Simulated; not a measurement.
# Ga2Ca2, r2SCAN: a self-consistent calculation at fixed positions

Program: an electronic-structure code (development build), plane waves with its own PAW datasets. The cell is a known structure type with other elements put in, at an estimated volume. It was generated, and needn't be a real material.

## Input

Lengths are in Å, energies in eV and positions fractional. Keys for the starting density, mixing and convergence are left out.

```yaml
crystal:
  lattice:
    - [0.0, 3.629978, 3.629978]
    - [3.629978, 0.0, 3.629978]
    - [3.629978, 3.629978, 0.0]
  atoms:
    - { symbol: Ga, position: [0.0, 0.0, 0.0] }
    - { symbol: Ga, position: [0.25, 0.25, 0.25] }
    - { symbol: Ca, position: [0.5, 0.5, 0.5] }
    - { symbol: Ca, position: [0.75, 0.75, 0.75] }
kpoints:
  mp_grid: { grid: [4, 4, 4], shift: [0.0, 0.0, 0.0] }
magnetization:
  spin_polarized: false
scf:
  occupations: { method: gaussian, width: 0.0107 }
  lower_state_search: "off"
hamiltonian:
  pseudopotentials: { kind: paw }
  xc: r2scan
basis:
  ecutwfc: 500
```

## Result

- Free energy: -11224.3724 eV per cell, -2806.0931 eV per atom (its zero depends on the PAW datasets)
- Energy extrapolated to zero smearing: -11224.3718 eV per cell
- Valence electrons: 46
- k-points at the start of the run: 8
- Spin: not polarised

Electrons near each atom are the smooth valence density's integral over a sphere (radii in Å: Ga 1.40, Ca 1.40). The spheres may overlap, only waves up to 11 Å⁻¹ are summed, and the values aren't ionic charges.

| Atom | Electrons |
|---|---|
| Ga 1 | 11.88 |
| Ga 2 | 11.88 |
| Ca 3 | 8.52 |
| Ca 4 | 8.52 |

Long-wave Fourier components of the smooth valence density, as its integral over the cell times exp(-iG·r), in electrons:

| h k l | d, Å | Re | Im |
|---|---|---|---|
| 0 0 1 | 4.191 | 3.64 | -3.64 |
| 0 1 0 | 4.191 | 3.64 | -3.64 |
| 1 0 0 | 4.191 | 3.64 | -3.64 |
| 1 1 1 | 4.191 | 3.64 | 3.64 |
| 0 1 -1 | 2.567 | 26.1 | 0.00 |
| 1 0 -1 | 2.567 | 26.1 | 0.00 |
| 1 1 2 | 2.567 | 26.1 | 0.00 |
| 1 2 1 | 2.567 | 26.1 | 0.00 |
| 1 -1 0 | 2.567 | 26.1 | 0.00 |
| 2 1 1 | 2.567 | 26.1 | 0.00 |
| 0 1 2 | 2.189 | 3.27 | 3.27 |
| 0 2 1 | 2.189 | 3.27 | 3.27 |
| 1 0 2 | 2.189 | 3.27 | 3.27 |
| 1 1 -1 | 2.189 | 3.27 | -3.27 |

This state isn't known to be the ground state.
